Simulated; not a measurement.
# Ca2Ir2O5, revPBE +U: a self-consistent calculation at fixed positions

Program: an electronic-structure code (development build), plane waves with its own PAW datasets. The cell is a crystal's, with a point defect. It was generated, and needn't be a real material.

## Input

Lengths are in Å, energies in eV and positions fractional. Keys for the starting density, mixing and convergence are left out.

```yaml
crystal:
  lattice:
    - [3.175766, 0.012955, 0.013481]
    - [1.567474, -4.904718, 0.050804]
    - [-0.031373, 0.065094, -7.184016]
  atoms:
    - { symbol: Ca, position: [0.238957, 0.535572, 0.769271] }
    - { symbol: Ca, position: [0.813022, 0.470209, 0.197148] }
    - { symbol: Ir, position: [0.043562, 0.023414, 0.024063] }
    - { symbol: Ir, position: [0.92676, 0.059216, 0.476958] }
    - { symbol: O, position: [0.918418, 0.146692, 0.73275] }
    - { symbol: O, position: [0.636945, 0.754156, 0.92333] }
    - { symbol: O, position: [0.368783, 0.271436, 0.474831] }
    - { symbol: O, position: [0.35369, 0.288663, 0.038822] }
    - { symbol: O, position: [0.640837, 0.722509, 0.55281] }
kpoints:
  mp_grid: { grid: [6, 4, 3], shift: [0.0, 0.0, 0.0] }
magnetization:
  spin_polarized: false
scf:
  occupations: { method: fermi_dirac, width: 0.0196 }
  lower_state_search: "off"
hamiltonian:
  pseudopotentials: { kind: paw }
  xc: revpbe
  hubbard: { projectors: atomic, sites: [{ species: Ir, l: d, u_eff: 0.91 }] }
basis:
  ecutwfc: 420
```

## Result

- Free energy: -30368.4320 eV per cell, -3374.2702 eV per atom (its zero depends on the PAW datasets)
- Energy extrapolated to zero smearing: -30368.4279 eV per cell
- Valence electrons: 84
- k-points at the start of the run: 38
- Spin: not polarised

Electrons near each atom are the smooth valence density's integral over a sphere (radii in Å: Ca 1.40, Ir 1.40, O 0.95). The spheres may overlap, only waves up to 11 Å⁻¹ are summed, and the values aren't ionic charges.

| Atom | Electrons |
|---|---|
| Ca 1 | 8.78 |
| Ca 2 | 8.97 |
| Ir 3 | 16.12 |
| Ir 4 | 16.47 |
| O 5 | 5.69 |
| O 6 | 5.68 |
| O 7 | 5.81 |
| O 8 | 5.82 |
| O 9 | 5.52 |

Eigenvalues of the Hubbard occupation matrices (for one spin):

- Ir 3 5d: 0.56 0.69 0.92 0.96 0.96
- Ir 4 5d: 0.62 0.67 0.85 0.91 0.94

Long-wave Fourier components of the smooth valence density, as its integral over the cell times exp(-iG·r), in electrons:

| h k l | d, Å | Re | Im |
|---|---|---|---|
| 0 0 1 | 7.183 | 2.87 | 3.86 |
| 0 1 0 | 4.910 | 11.4 | -10.7 |
| 0 1 -1 | 4.088 | 3.55 | 3.34 |
| 0 1 1 | 4.020 | -7.84 | 2.06 |
| 0 0 2 | 3.591 | 21.1 | -3.50 |
| 1 0 0 | 3.029 | 13.6 | 3.55 |
| 1 1 0 | 3.014 | 10.7 | -4.29 |
| 0 1 -2 | 2.924 | 24.9 | -5.54 |
| 0 1 2 | 2.874 | 19.2 | -1.43 |
| 1 0 -1 | 2.794 | -2.82 | -4.53 |
| 1 1 -1 | 2.793 | 3.77 | -6.35 |
| 1 0 1 | 2.788 | 5.58 | -7.91 |
| 1 1 1 | 2.766 | -6.95 | -3.08 |
| 0 2 0 | 2.455 | 6.28 | -9.79 |

This state isn't known to be the ground state.
